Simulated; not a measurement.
# Bi2PrTaO4, r2SCAN: a self-consistent calculation at fixed positions

Program: an electronic-structure code (development build), plane waves with its own PAW datasets. The cell is a known structure type with other elements put in, at an estimated volume. It was generated, and needn't be a real material.

## Input

Lengths are in Å, energies in eV and positions fractional. Keys for the starting density, mixing and convergence are left out.

```yaml
crystal:
  lattice:
    - [3.779222, 0.0, 0.0]
    - [0.0, 3.779222, 0.0]
    - [0.0, 0.0, 8.859937]
  atoms:
    - { symbol: Bi, position: [0.5, 0.5, 0.7234] }
    - { symbol: Bi, position: [0.5, 0.5, 0.2766] }
    - { symbol: Pr, position: [0.0, 0.0, 0.0] }
    - { symbol: Ta, position: [0.0, 0.0, 0.5] }
    - { symbol: O, position: [0.5, 0.0, 0.84] }
    - { symbol: O, position: [0.0, 0.5, 0.84] }
    - { symbol: O, position: [0.5, 0.0, 0.16] }
    - { symbol: O, position: [0.0, 0.5, 0.16] }
kpoints:
  mp_grid: { grid: [5, 5, 2], shift: [0.0, 0.0, 0.5] }
magnetization:
  spin_polarized: false
scf:
  occupations: { method: fermi_dirac, width: 0.1058 }
hamiltonian:
  pseudopotentials: { kind: paw }
  xc: r2scan
basis:
  ecutwfc: 500
```

## Result

- Free energy: -43985.6982 eV per cell, -5498.2123 eV per atom (its zero depends on the PAW datasets)
- Energy extrapolated to zero smearing: -43985.4376 eV per cell
- Valence electrons: 80
- k-points at the start of the run: 25 (the crystal's symmetry wasn't imposed)
- Spin: not polarised

Electrons near each atom are the smooth valence density's integral over a sphere (radii in Å: Bi 1.40, Pr 1.40, Ta 1.40, O 0.95). The spheres may overlap, only waves up to 11 Å⁻¹ are summed, and the values aren't ionic charges.

| Atom | Electrons |
|---|---|
| Bi 1 | 12.97 |
| Bi 2 | 12.97 |
| Pr 3 | 10.56 |
| Ta 4 | 10.83 |
| O 5 | 5.80 |
| O 6 | 5.80 |
| O 7 | 5.80 |
| O 8 | 5.80 |

Long-wave Fourier components of the smooth valence density, as its integral over the cell times exp(-iG·r), in electrons:

| h k l | d, Å | Re | Im |
|---|---|---|---|
| 0 0 1 | 8.860 | 7.57 | 0.00 |
| 0 0 2 | 4.430 | -11.6 | 0.00 |
| 0 1 0 | 3.779 | -3.69 | 0.00 |
| 1 0 0 | 3.779 | -3.69 | 0.00 |
| 0 1 1 | 3.476 | 2.36 | 0.00 |
| 0 1 -1 | 3.476 | 2.36 | 0.00 |
| 1 0 1 | 3.476 | 2.36 | 0.00 |
| 1 0 -1 | 3.476 | 2.36 | 0.00 |
| 0 0 3 | 2.953 | -11.2 | 0.00 |
| 0 1 2 | 2.875 | 25.6 | 0.00 |
| 0 1 -2 | 2.875 | 25.6 | 0.00 |
| 1 0 2 | 2.875 | 25.6 | 0.00 |
| 1 0 -2 | 2.875 | 25.6 | 0.00 |
| 1 1 0 | 2.672 | 7.10 | 0.00 |

This state isn't known to be the ground state.
